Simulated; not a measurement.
# O6Ti2Hg2, PBE +U: a self-consistent calculation at fixed positions

Program: an electronic-structure code (development build), plane waves with its own PAW datasets. The cell is strained, with displaced atoms. It was generated, and needn't be a real material.

## Input

Lengths are in Å, energies in eV and positions fractional. Keys for the starting density, mixing and convergence are left out.

```yaml
crystal:
  lattice:
    - [2.868773, 4.686913, -0.09022]
    - [-2.757283, 4.622544, -0.126479]
    - [-2.763874, 1.413898, 4.443326]
  atoms:
    - { symbol: O, position: [0.67229, 0.120524, 0.744764] }
    - { symbol: O, position: [0.229828, 0.909551, 0.730861] }
    - { symbol: O, position: [0.851386, 0.514139, 0.753222] }
    - { symbol: O, position: [0.704232, 0.117269, 0.269904] }
    - { symbol: O, position: [0.355018, 0.908078, 0.257548] }
    - { symbol: O, position: [0.145444, 0.494359, 0.239433] }
    - { symbol: Ti, position: [0.011958, 0.98239, 0.979997] }
    - { symbol: Ti, position: [0.5492, 0.992018, 0.525074] }
    - { symbol: Hg, position: [0.237436, 0.536157, 0.7604] }
    - { symbol: Hg, position: [0.714915, 0.478853, 0.274952] }
kpoints:
  mp_grid: { grid: [4, 5, 4], shift: [0.0, 0.5, 0.5] }
magnetization:
  spin_polarized: true
scf:
  occupations: { method: fermi_dirac, width: 0.1443 }
hamiltonian:
  pseudopotentials: { kind: paw }
  xc: pbe
  hubbard:
    projectors: all-electron-ortho-atomic
    sites: [{ species: Ti, l: d, u_eff: 3.87 }]
basis:
  ecutwfc: 420
```

## Result

- Free energy: -36025.3388 eV per cell, -3602.5339 eV per atom (its zero depends on the PAW datasets)
- Energy extrapolated to zero smearing: -36025.3380 eV per cell
- Valence electrons: 100
- k-points at the start of the run: 40
- Spin: collinear, with every site's spin moment under 0.01 μB

Electrons near each atom are the smooth valence density's integral over a sphere (radii in Å: O 0.95, Ti 1.40, Hg 1.40). The spheres may overlap, only waves up to 11 Å⁻¹ are summed, and the values aren't ionic charges.

| Atom | Electrons |
|---|---|
| O 1 | 5.83 |
| O 2 | 5.78 |
| O 3 | 5.68 |
| O 4 | 5.84 |
| O 5 | 5.65 |
| O 6 | 5.62 |
| Ti 7 | 11.60 |
| Ti 8 | 12.18 |
| Hg 9 | 18.76 |
| Hg 10 | 18.69 |

Long-wave Fourier components of the smooth valence density, as its integral over the cell times exp(-iG·r), in electrons:

| h k l | d, Å | Re | Im |
|---|---|---|---|
| 1 0 0 | 4.558 | -2.00 | 2.09 |
| 0 0 1 | 4.494 | -2.70 | 2.64 |
| 1 1 0 | 4.461 | 7.78 | 4.07 |
| 0 1 1 | 4.441 | -6.68 | 3.80 |
| 1 0 -1 | 3.968 | -4.46 | -13.6 |
| 0 1 0 | 3.957 | -6.63 | 1.68 |
| 1 1 1 | 3.746 | -7.69 | 1.08 |
| 1 -1 -1 | 2.812 | 25.9 | 1.92 |
| 1 1 -1 | 2.792 | 29.2 | 1.25 |
| 1 0 1 | 2.754 | 30.4 | 0.40 |
| 2 1 0 | 2.743 | 20.8 | 1.08 |
| 0 1 2 | 2.706 | 30.4 | -3.98 |
| 1 2 1 | 2.688 | 23.5 | 0.18 |
| 1 -1 0 | 2.399 | -18.0 | -1.10 |

This state isn't known to be the ground state.
